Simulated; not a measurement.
# TmTl, PBE: a self-consistent calculation at fixed positions

Program: an electronic-structure code (development build), plane waves with its own PAW datasets. The cell is a known structure type with other elements put in, then strained and with its atoms displaced. It was generated, and needn't be a real material.

## Input

Lengths are in Å, energies in eV and positions fractional. Keys for the starting density, mixing and convergence are left out.

```yaml
crystal:
  lattice:
    - [3.726472, -0.043075, -0.069983]
    - [-0.043075, 3.724721, -0.033762]
    - [-0.069983, -0.033762, 3.876757]
  atoms:
    - { symbol: Tm, position: [0.484887, 0.50463, 0.49203] }
    - { symbol: Tl, position: [0.967806, 0.066143, 0.024453] }
kpoints:
  mp_grid: { grid: [5, 5, 5], shift: [0.0, 0.5, 0.0] }
magnetization:
  spin_polarized: false
scf:
  occupations: { method: fermi_dirac }
  lower_state_search: "off"
hamiltonian:
  pseudopotentials: { kind: paw }
  xc: pbe
basis:
  ecutwfc: 420
```

## Result

- Free energy: -24356.3025 eV per cell, -12178.1512 eV per atom (its zero depends on the PAW datasets)
- Energy extrapolated to zero smearing: -24356.1179 eV per cell
- Valence electrons: 36
- k-points at the start of the run: 63
- Spin: not polarised

Electrons near each atom are the smooth valence density's integral over a sphere (radii in Å: Tm 1.40, Tl 1.40). The spheres may overlap, only waves up to 11 Å⁻¹ are summed, and the values aren't ionic charges.

| Atom | Electrons |
|---|---|
| Tm 1 | 20.90 |
| Tl 2 | 11.42 |

Long-wave Fourier components of the smooth valence density, as its integral over the cell times exp(-iG·r), in electrons:

| h k l | d, Å | Re | Im |
|---|---|---|---|
| 0 0 1 | 3.874 | -9.22 | -2.25 |
| 1 0 0 | 3.724 | -9.18 | 0.04 |
| 0 1 0 | 3.724 | -9.81 | -2.93 |
| 1 0 -1 | 2.736 | 20.7 | 2.82 |
| 0 1 -1 | 2.710 | 20.7 | -2.75 |
| 1 -1 0 | 2.665 | 19.4 | 5.28 |
| 0 1 1 | 2.660 | 19.7 | -2.89 |
| 1 0 1 | 2.636 | 20.3 | 2.39 |
| 1 1 0 | 2.603 | 20.1 | -0.28 |
| 1 -1 -1 | 2.209 | -9.64 | 2.17 |
| 1 1 -1 | 2.200 | -8.39 | -0.47 |
| 1 -1 1 | 2.182 | -8.63 | -0.25 |
| 1 1 1 | 2.123 | -8.46 | -2.93 |
| 0 0 2 | 1.937 | 14.6 | 0.06 |

This state isn't known to be the ground state.
